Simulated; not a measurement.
# LuMn6Ge6, PBE: a self-consistent calculation at fixed positions

Program: an electronic-structure code (development build), plane waves with its own PAW datasets. The cell is disordered. It was generated, and needn't be a real material.

## Input

Lengths are in Å, energies in eV and positions fractional. Keys for the starting density, mixing and convergence are left out.

```yaml
crystal:
  lattice:
    - [6.217196, -0.102827, 0.156249]
    - [0.639468, 6.091188, -0.399498]
    - [0.183363, 0.243773, 5.288925]
  atoms:
    - { symbol: Lu, position: [0.808198, 0.774939, 0.047649] }
    - { symbol: Mn, position: [0.269367, 0.787133, 0.25708] }
    - { symbol: Mn, position: [0.18083, 0.282068, 0.565921] }
    - { symbol: Mn, position: [0.962128, 0.654898, 0.541788] }
    - { symbol: Mn, position: [0.299409, 0.612542, 0.810554] }
    - { symbol: Mn, position: [0.32393, 0.109838, 0.966903] }
    - { symbol: Mn, position: [0.86122, 0.063109, 0.464266] }
    - { symbol: Ge, position: [0.585777, 0.314715, 0.721991] }
    - { symbol: Ge, position: [0.584231, 0.61625, 0.457542] }
    - { symbol: Ge, position: [0.906444, 0.183938, 0.900304] }
    - { symbol: Ge, position: [0.480155, 0.992161, 0.542823] }
    - { symbol: Ge, position: [0.084885, 0.418762, 0.151504] }
    - { symbol: Ge, position: [0.602187, 0.267546, 0.204243] }
kpoints:
  mp_grid: { grid: [3, 3, 4], shift: [0.5, 0.0, 0.5] }
magnetization:
  spin_polarized: false
scf:
  occupations: { method: fermi_dirac }
  lower_state_search: "off"
hamiltonian:
  pseudopotentials: { kind: paw }
  xc: pbe
basis:
  ecutwfc: 420
```

## Result

- Free energy: -63887.5011 eV per cell, -4914.4232 eV per atom (its zero depends on the PAW datasets)
- Energy extrapolated to zero smearing: -63887.1939 eV per cell
- Valence electrons: 199
- k-points at the start of the run: 18
- Spin: not polarised

Electrons near each atom are the smooth valence density's integral over a sphere (radii in Å: Lu 1.40, Mn 1.40, Ge 1.40). The spheres may overlap, only waves up to 11 Å⁻¹ are summed, and the values aren't ionic charges.

| Atom | Electrons |
|---|---|
| Lu 1 | 22.99 |
| Mn 2 | 14.54 |
| Mn 3 | 14.73 |
| Mn 4 | 14.59 |
| Mn 5 | 14.54 |
| Mn 6 | 14.73 |
| Mn 7 | 14.73 |
| Ge 8 | 13.60 |
| Ge 9 | 13.50 |
| Ge 10 | 13.44 |
| Ge 11 | 13.46 |
| Ge 12 | 13.32 |
| Ge 13 | 13.31 |

Long-wave Fourier components of the smooth valence density, as its integral over the cell times exp(-iG·r), in electrons:

| h k l | d, Å | Re | Im |
|---|---|---|---|
| 1 0 0 | 6.186 | 0.96 | 2.90 |
| 0 1 0 | 6.114 | -0.06 | -4.43 |
| 0 0 1 | 5.287 | -4.98 | -1.29 |
| 1 1 0 | 4.551 | -9.72 | 15.1 |
| 1 -1 0 | 4.170 | -0.35 | 2.71 |
| 1 0 1 | 4.145 | 15.4 | -5.41 |
| 0 1 -1 | 4.041 | -13.7 | 1.76 |
| 0 1 1 | 3.958 | 17.9 | -4.07 |
| 1 0 -1 | 3.904 | 2.08 | 5.41 |
| 1 1 1 | 3.500 | -8.54 | 8.61 |
| 1 1 -1 | 3.401 | -2.63 | 1.08 |
| 1 -1 1 | 3.366 | 1.56 | 0.24 |
| 1 -1 -1 | 3.190 | 8.67 | -10.6 |
| 2 0 0 | 3.093 | -7.21 | 12.4 |

This state isn't known to be the ground state.
